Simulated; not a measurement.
# Ba2CuWO6, r2SCAN with spin-orbit coupling: a self-consistent calculation at fixed positions

Program: an electronic-structure code (development build), plane waves with its own PAW datasets. The cell is strained, with displaced atoms. It was generated, and needn't be a real material.

## Input

Lengths are in Å, energies in eV and positions fractional. Keys for the starting density, mixing and convergence are left out.

```yaml
crystal:
  lattice:
    - [0.012735, 5.586463, -0.01364]
    - [5.541266, 0.012735, 0.040461]
    - [2.745601, 2.810184, -4.262637]
  atoms:
    - { symbol: Ba, position: [0.695903, 0.244459, 0.49789] }
    - { symbol: Ba, position: [0.279109, 0.758992, 0.47721] }
    - { symbol: Cu, position: [0.025191, 0.979497, 0.002023] }
    - { symbol: W, position: [0.493108, 0.501591, 0.990808] }
    - { symbol: O, position: [0.229583, 0.26604, 0.018372] }
    - { symbol: O, position: [0.216367, 0.720441, 0.004961] }
    - { symbol: O, position: [0.752166, 0.703257, 0.011662] }
    - { symbol: O, position: [0.746496, 0.261911, 0.97975] }
    - { symbol: O, position: [0.2719, 0.213327, 0.483214] }
    - { symbol: O, position: [0.751555, 0.657461, 0.590444] }
kpoints:
  mp_grid: { grid: [4, 4, 4], shift: [0.0, 0.5, 0.0] }
magnetization:
  noncollinear: true
  spin_orbit: true
scf:
  occupations: { method: fermi_dirac }
hamiltonian:
  pseudopotentials: { kind: paw_fr }
  xc: r2scan
basis:
  ecutwfc: 500
```

## Result

- Free energy: -32322.6530 eV per cell, -3232.2653 eV per atom (its zero depends on the PAW datasets)
- Energy extrapolated to zero smearing: -32322.6022 eV per cell
- Valence electrons: 89
- k-points at the start of the run: 32
- Spin: spinor wavefunctions, with every site's spin moment under 0.01 μB

Electrons near each atom are the smooth valence density's integral over a sphere (radii in Å: Ba 1.40, Cu 1.40, W 1.40, O 0.95). The spheres may overlap, only waves up to 11 Å⁻¹ are summed, and the values aren't ionic charges.

| Atom | Electrons |
|---|---|
| Ba 1 | 7.46 |
| Ba 2 | 7.42 |
| Cu 3 | 18.91 |
| W 4 | 13.75 |
| O 5 | 5.79 |
| O 6 | 5.81 |
| O 7 | 5.76 |
| O 8 | 5.74 |
| O 9 | 5.73 |
| O 10 | 5.88 |

Long-wave Fourier components of the smooth valence density, as its integral over the cell times exp(-iG·r), in electrons:

| h k l | d, Å | Re | Im |
|---|---|---|---|
| 1 0 1 | 4.688 | 6.63 | -2.44 |
| 0 1 0 | 4.681 | 1.72 | 1.03 |
| 1 0 0 | 4.666 | 4.30 | -3.09 |
| 0 1 1 | 4.619 | 2.08 | 1.16 |
| 0 0 1 | 4.276 | 26.0 | 1.27 |
| 1 1 1 | 3.943 | 25.1 | 1.38 |
| 1 -1 0 | 3.925 | 23.1 | -10.7 |
| 1 -1 1 | 2.912 | 20.4 | 0.73 |
| 1 1 0 | 2.909 | 18.9 | -2.48 |
| 1 1 2 | 2.889 | 18.9 | 5.29 |
| 1 -1 -1 | 2.872 | 17.8 | -1.36 |
| 2 0 1 | 2.793 | 16.0 | -8.07 |
| 0 2 1 | 2.770 | 17.0 | 6.61 |
| 0 1 -1 | 2.550 | 6.95 | 4.47 |

A later search on this cell and these settings reached a state 24 meV per atom lower, so the state above isn't the ground state.
